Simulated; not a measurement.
# YbPt, PBE: a self-consistent calculation at fixed positions

Program: an electronic-structure code (development build), plane waves with its own PAW datasets. The cell is a known structure type with other elements put in, at an estimated volume. It was generated, and needn't be a real material.

## Input

Lengths are in Å, energies in eV and positions fractional. Keys for the starting density, mixing and convergence are left out.

```yaml
crystal:
  lattice:
    - [0.0, 2.603178, 2.603178]
    - [2.603178, 0.0, 2.603178]
    - [2.603178, 2.603178, 0.0]
  atoms:
    - { symbol: Yb, position: [0.0, 0.0, 0.0] }
    - { symbol: Pt, position: [0.5, 0.5, 0.5] }
kpoints:
  mp_grid: { grid: [6, 6, 6], shift: [0.0, 0.0, 0.0] }
magnetization:
  spin_polarized: false
scf:
  occupations: { method: fermi_dirac, width: 0.0433 }
  lower_state_search: "off"
hamiltonian:
  pseudopotentials: { kind: paw }
  xc: pbe
basis:
  ecutwfc: 420
```

## Result

- Free energy: -26318.4273 eV per cell, -13159.2137 eV per atom (its zero depends on the PAW datasets)
- Energy extrapolated to zero smearing: -26318.4192 eV per cell
- Valence electrons: 42
- k-points at the start of the run: 16
- Spin: not polarised

Electrons near each atom are the smooth valence density's integral over a sphere (radii in Å: Yb 1.40, Pt 1.40). The spheres may overlap, only waves up to 11 Å⁻¹ are summed, and the values aren't ionic charges.

| Atom | Electrons |
|---|---|
| Yb 1 | 22.68 |
| Pt 2 | 17.40 |

Long-wave Fourier components of the smooth valence density, as the integral over the cell of the density times exp(-iG·r), in electrons:

| h k l | d, Å | Re | Im |
|---|---|---|---|
| 0 0 1 | 3.006 | 5.54 | 0.00 |
| 0 1 0 | 3.006 | 5.54 | 0.00 |
| 1 0 0 | 3.006 | 5.54 | 0.00 |
| 1 1 1 | 3.006 | 5.54 | 0.00 |
| 0 1 1 | 2.603 | 24.4 | 0.00 |
| 1 0 1 | 2.603 | 24.4 | 0.00 |
| 1 1 0 | 2.603 | 24.4 | 0.00 |
| 0 1 -1 | 1.841 | 16.2 | 0.00 |
| 1 0 -1 | 1.841 | 16.2 | 0.00 |
| 1 1 2 | 1.841 | 16.2 | 0.00 |
| 1 2 1 | 1.841 | 16.2 | 0.00 |
| 1 -1 0 | 1.841 | 16.2 | 0.00 |
| 2 1 1 | 1.841 | 16.2 | 0.00 |
| 0 1 2 | 1.570 | 4.82 | 0.00 |

This state isn't known to be the ground state.
